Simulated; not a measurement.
# Ca7N2Tl3, PBE: a self-consistent calculation at fixed positions

Program: an electronic-structure code (development build), plane waves with its own PAW datasets. The cell is strained, with displaced atoms. It was generated, and needn't be a real material.

## Input

Lengths are in Å, energies in eV and positions fractional. Keys for the starting density, mixing and convergence are left out.

```yaml
crystal:
  lattice:
    - [4.839566, -0.003464, -0.005646]
    - [2.428535, -12.210202, 0.005056]
    - [0.005622, 0.003105, -4.836618]
  atoms:
    - { symbol: Ca, position: [0.011205, 0.000447, 0.981486] }
    - { symbol: "N", position: [0.106048, 0.791115, 0.020603] }
    - { symbol: "N", position: [0.889149, 0.203713, 0.005041] }
    - { symbol: Ca, position: [0.404664, 0.203638, 0.004759] }
    - { symbol: Ca, position: [0.605259, 0.79807, 0.995248] }
    - { symbol: Ca, position: [0.186062, 0.600751, 0.993342] }
    - { symbol: Ca, position: [0.817877, 0.397627, 0.981574] }
    - { symbol: Tl, position: [0.298369, 0.419177, 0.517126] }
    - { symbol: Tl, position: [0.690487, 0.586378, 0.505046] }
    - { symbol: Tl, position: [0.499632, 0.00093, 0.502145] }
    - { symbol: Ca, position: [0.108555, 0.798942, 0.490623] }
    - { symbol: Ca, position: [0.888718, 0.203644, 0.486935] }
kpoints:
  mp_grid: { grid: [4, 2, 4], shift: [0.5, 0.5, 0.5] }
magnetization:
  spin_polarized: false
scf:
  occupations: { method: fermi_dirac }
  lower_state_search: "off"
hamiltonian:
  pseudopotentials: { kind: paw }
  xc: pbe
basis:
  ecutwfc: 420
```

## Result

- Free energy: -47825.7785 eV per cell, -3985.4815 eV per atom (its zero depends on the PAW datasets)
- Energy extrapolated to zero smearing: -47825.6657 eV per cell
- Valence electrons: 119
- k-points at the start of the run: 16
- Spin: not polarised

Electrons near each atom are the smooth valence density's integral over a sphere (radii in Å: Ca 1.40, N 1.02, Tl 1.40). The spheres may overlap, only waves up to 11 Å⁻¹ are summed, and the values aren't ionic charges.

| Atom | Electrons |
|---|---|
| Ca 1 | 8.50 |
| N 2 | 4.76 |
| N 3 | 4.76 |
| Ca 4 | 8.56 |
| Ca 5 | 8.55 |
| Ca 6 | 8.55 |
| Ca 7 | 8.54 |
| Tl 8 | 11.38 |
| Tl 9 | 11.37 |
| Tl 10 | 11.38 |
| Ca 11 | 8.58 |
| Ca 12 | 8.57 |

Long-wave Fourier components of the smooth valence density, as its integral over the cell times exp(-iG·r), in electrons:

| h k l | d, Å | Re | Im |
|---|---|---|---|
| 0 1 0 | 12.209 | -1.00 | 0.17 |
| 0 2 0 | 6.104 | -0.59 | -0.40 |
| 0 0 1 | 4.837 | 1.88 | 1.78 |
| 1 1 0 | 4.748 | 5.19 | 0.09 |
| 1 0 0 | 4.746 | 3.50 | -0.28 |
| 0 1 -1 | 4.499 | 4.31 | 1.30 |
| 0 1 1 | 4.495 | 5.35 | -1.91 |
| 1 2 0 | 4.162 | -2.82 | -0.74 |
| 1 -1 0 | 4.157 | -4.59 | 0.20 |
| 0 3 0 | 4.069 | -7.35 | -0.03 |
| 0 2 -1 | 3.793 | -12.7 | -3.11 |
| 0 2 1 | 3.788 | -15.0 | 3.26 |
| 1 3 0 | 3.440 | -12.3 | -0.97 |
| 1 -2 0 | 3.435 | -12.8 | -2.31 |

This state isn't known to be the ground state.
